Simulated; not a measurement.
# Pd4Sb4Te4, PBE: a self-consistent calculation at fixed positions

Program: an electronic-structure code (development build), plane waves with its own PAW datasets. The cell is a slab in vacuum. It was generated, and needn't be a real material.

## Input

Lengths are in Å, energies in eV and positions fractional. Keys for the starting density, mixing and convergence are left out.

```yaml
crystal:
  lattice:
    - [9.27947, 0.0, 0.0]
    - [0.014555, -6.61451, 0.0]
    - [0.0, 0.0, 16.954206]
  atoms:
    - { symbol: Pd, position: [0.46472, 0.999512, 0.234244] }
    - { symbol: Pd, position: [0.691976, 0.457123, 0.126405] }
    - { symbol: Pd, position: [0.922052, 0.008072, 0.263531] }
    - { symbol: Pd, position: [0.172229, 0.538944, 0.12116] }
    - { symbol: Sb, position: [0.050647, 0.621726, 0.251918] }
    - { symbol: Sb, position: [0.05734, 0.109224, 0.099744] }
    - { symbol: Sb, position: [0.413118, 0.335381, 0.182422] }
    - { symbol: Sb, position: [0.692368, 0.904584, 0.175077] }
    - { symbol: Te, position: [0.789946, 0.385764, 0.239348] }
    - { symbol: Te, position: [0.328212, 0.890525, 0.098534] }
    - { symbol: Te, position: [0.954237, 0.607956, 0.041522] }
    - { symbol: Te, position: [0.698651, 0.126269, 0.039388] }
kpoints:
  mp_grid: { grid: [2, 3, 1], shift: [0.5, 0.0, 0.0] }
magnetization:
  spin_polarized: false
scf:
  occupations: { method: fermi_dirac }
  lower_state_search: "off"
hamiltonian:
  pseudopotentials: { kind: paw }
  xc: pbe
basis:
  ecutwfc: 420
```

## Result

- Free energy: -81745.5942 eV per cell, -6812.1328 eV per atom (its zero depends on the PAW datasets)
- Energy extrapolated to zero smearing: -81745.4684 eV per cell
- Valence electrons: 196
- k-points at the start of the run: 3
- Spin: not polarised

Electrons near each atom are the smooth valence density's integral over a sphere (radii in Å: Pd 1.40, Sb 1.40, Te 1.40). The spheres may overlap, only waves up to 11 Å⁻¹ are summed, and the values aren't ionic charges.

| Atom | Electrons |
|---|---|
| Pd 1 | 17.41 |
| Pd 2 | 17.58 |
| Pd 3 | 17.10 |
| Pd 4 | 17.38 |
| Sb 5 | 13.00 |
| Sb 6 | 12.82 |
| Sb 7 | 13.04 |
| Sb 8 | 13.12 |
| Te 9 | 14.39 |
| Te 10 | 14.03 |
| Te 11 | 14.05 |
| Te 12 | 14.07 |

Long-wave Fourier components of the smooth valence density, as the integral over the cell of the density times exp(-iG·r), in electrons:

| h k l | d, Å | Re | Im |
|---|---|---|---|
| 0 0 1 | 16.954 | 94.1 | -143 |
| 1 0 0 | 9.279 | 16.1 | 21.4 |
| 0 0 2 | 8.477 | -43.5 | -98.9 |
| 1 0 1 | 8.140 | 19.7 | -1.15 |
| 1 0 -1 | 8.140 | -8.62 | 13.4 |
| 0 1 0 | 6.614 | 5.00 | -5.83 |
| 1 0 2 | 6.259 | 3.20 | -1.70 |
| 1 0 -2 | 6.259 | 7.64 | -13.0 |
| 0 1 1 | 6.162 | -9.43 | -8.26 |
| 0 1 -1 | 6.162 | 0.21 | 2.90 |
| 0 0 3 | 5.651 | -37.3 | -4.37 |
| 1 1 0 | 5.392 | -3.21 | 17.6 |
| 1 -1 0 | 5.381 | -38.9 | -12.2 |
| 0 1 2 | 5.215 | -12.2 | 12.3 |

This state isn't known to be the ground state.
